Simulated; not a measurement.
# Au2I, a composed functional: a self-consistent calculation at fixed positions

Program: an electronic-structure code (development build), plane waves with its own PAW datasets. The cell is a crystal's, with a point defect. It was generated, and needn't be a real material.

## Input

Lengths are in Å, energies in eV and positions fractional. Keys for the starting density, mixing and convergence are left out.

```yaml
crystal:
  lattice:
    - [4.123474, -0.089056, -3.986153]
    - [-0.023455, 4.012252, 0.065601]
    - [3.988169, 0.042146, 3.850848]
  atoms:
    - { symbol: Au, position: [0.942893, 0.006887, 0.994185] }
    - { symbol: Au, position: [0.499267, 0.884526, 0.484842] }
    - { symbol: I, position: [0.012982, 0.529454, 0.531166] }
kpoints:
  mp_grid: { grid: [3, 5, 3], shift: [0.0, 0.0, 0.5] }
magnetization:
  spin_polarized: false
scf:
  occupations: { method: gaussian, width: 0.0528 }
  lower_state_search: "off"
hamiltonian:
  pseudopotentials: { kind: paw }
  xc: { exchange: pbe, correlation: pbe }
basis:
  ecutwfc: 420
```

## Result

- Free energy: -33808.4189 eV per cell, -11269.4730 eV per atom (its zero depends on the PAW datasets)
- Energy extrapolated to zero smearing: -33808.4171 eV per cell
- Valence electrons: 55
- k-points at the start of the run: 23
- Spin: not polarised

Electrons near each atom are the smooth valence density's integral over a sphere (radii in Å: Au 1.40, I 1.40). The spheres may overlap, only waves up to 11 Å⁻¹ are summed, and the values aren't ionic charges.

| Atom | Electrons |
|---|---|
| Au 1 | 17.52 |
| Au 2 | 17.52 |
| I 3 | 14.88 |

Long-wave Fourier components of the smooth valence density, as its integral over the cell times exp(-iG·r), in electrons:

| h k l | d, Å | Re | Im |
|---|---|---|---|
| 1 0 0 | 5.730 | 13.3 | 4.54 |
| 0 0 1 | 5.540 | -13.9 | 1.81 |
| 1 0 1 | 4.054 | 15.7 | 10.4 |
| 0 1 0 | 4.010 | 12.9 | 11.2 |
| 1 0 -1 | 3.915 | 15.4 | 1.81 |
| 1 -1 0 | 3.336 | -8.66 | 12.3 |
| 0 1 1 | 3.273 | 14.0 | -13.3 |
| 1 1 0 | 3.238 | -7.72 | -1.66 |
| 0 1 -1 | 3.224 | 13.0 | -8.25 |
| 1 -1 1 | 2.866 | 28.9 | -2.69 |
| 2 0 0 | 2.865 | 29.3 | 5.96 |
| 1 -1 -1 | 2.849 | 27.3 | -1.34 |
| 1 1 1 | 2.836 | 26.6 | 7.82 |
| 0 0 2 | 2.770 | 30.2 | -0.69 |

This state isn't known to be the ground state.
